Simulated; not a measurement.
# As2CaZn2, a composed functional: a self-consistent calculation at fixed positions

Program: an electronic-structure code (development build), plane waves with its own PAW datasets. The cell is strained, with displaced atoms. It was generated, and needn't be a real material.

## Input

Lengths are in Å, energies in eV and positions fractional. Keys for the starting density, mixing and convergence are left out.

```yaml
crystal:
  lattice:
    - [4.013587, 0.062623, 0.059931]
    - [-1.952561, 3.553821, -0.02855]
    - [0.10094, 0.002753, 7.076648]
  atoms:
    - { symbol: As, position: [0.352976, 0.6309, 0.264391] }
    - { symbol: As, position: [0.592586, 0.262363, 0.77135] }
    - { symbol: Ca, position: [0.009298, 0.020431, 0.993015] }
    - { symbol: Zn, position: [0.283258, 0.6018, 0.605867] }
    - { symbol: Zn, position: [0.624922, 0.351615, 0.361027] }
kpoints:
  mp_grid: { grid: [5, 5, 3], shift: [0.5, 0.5, 0.0] }
magnetization:
  spin_polarized: false
scf:
  occupations: { method: cold, width: 0.013 }
  lower_state_search: "off"
hamiltonian:
  pseudopotentials: { kind: paw }
  xc: { exchange: r2scan, correlation: pbesol }
basis:
  ecutwfc: 500
```

## Result

- Free energy: -18229.4712 eV per cell, -3645.8942 eV per atom (its zero depends on the PAW datasets)
- Energy extrapolated to zero smearing: -18229.4712 eV per cell
- Valence electrons: 64
- k-points at the start of the run: 38
- Spin: not polarised

Electrons near each atom are the smooth valence density's integral over a sphere (radii in Å: As 1.40, Ca 1.40, Zn 1.40). The spheres may overlap, only waves up to 11 Å⁻¹ are summed, and the values aren't ionic charges.

| Atom | Electrons |
|---|---|
| As 1 | 14.59 |
| As 2 | 14.30 |
| Ca 3 | 8.53 |
| Zn 4 | 11.25 |
| Zn 5 | 11.57 |

Long-wave Fourier components of the smooth valence density, as its integral over the cell times exp(-iG·r), in electrons:

| h k l | d, Å | Re | Im |
|---|---|---|---|
| 0 0 1 | 7.074 | -6.54 | -1.27 |
| 0 1 0 | 3.584 | -15.0 | -5.73 |
| 1 0 0 | 3.547 | -18.2 | -5.66 |
| 0 0 2 | 3.537 | -15.0 | 5.68 |
| 1 -1 0 | 3.455 | -6.09 | 0.95 |
| 1 0 1 | 3.204 | 6.47 | 5.43 |
| 0 1 1 | 3.197 | 24.8 | 3.78 |
| 0 1 -1 | 3.197 | 5.57 | -8.82 |
| 1 0 -1 | 3.138 | 14.6 | 2.47 |
| 1 -1 1 | 3.136 | 16.8 | -6.67 |
| 1 -1 -1 | 3.075 | 0.97 | 1.72 |
| 1 0 2 | 2.538 | 5.31 | -7.05 |
| 0 1 2 | 2.518 | 22.3 | 4.28 |
| 0 1 -2 | 2.517 | -0.96 | 3.07 |

This state isn't known to be the ground state.
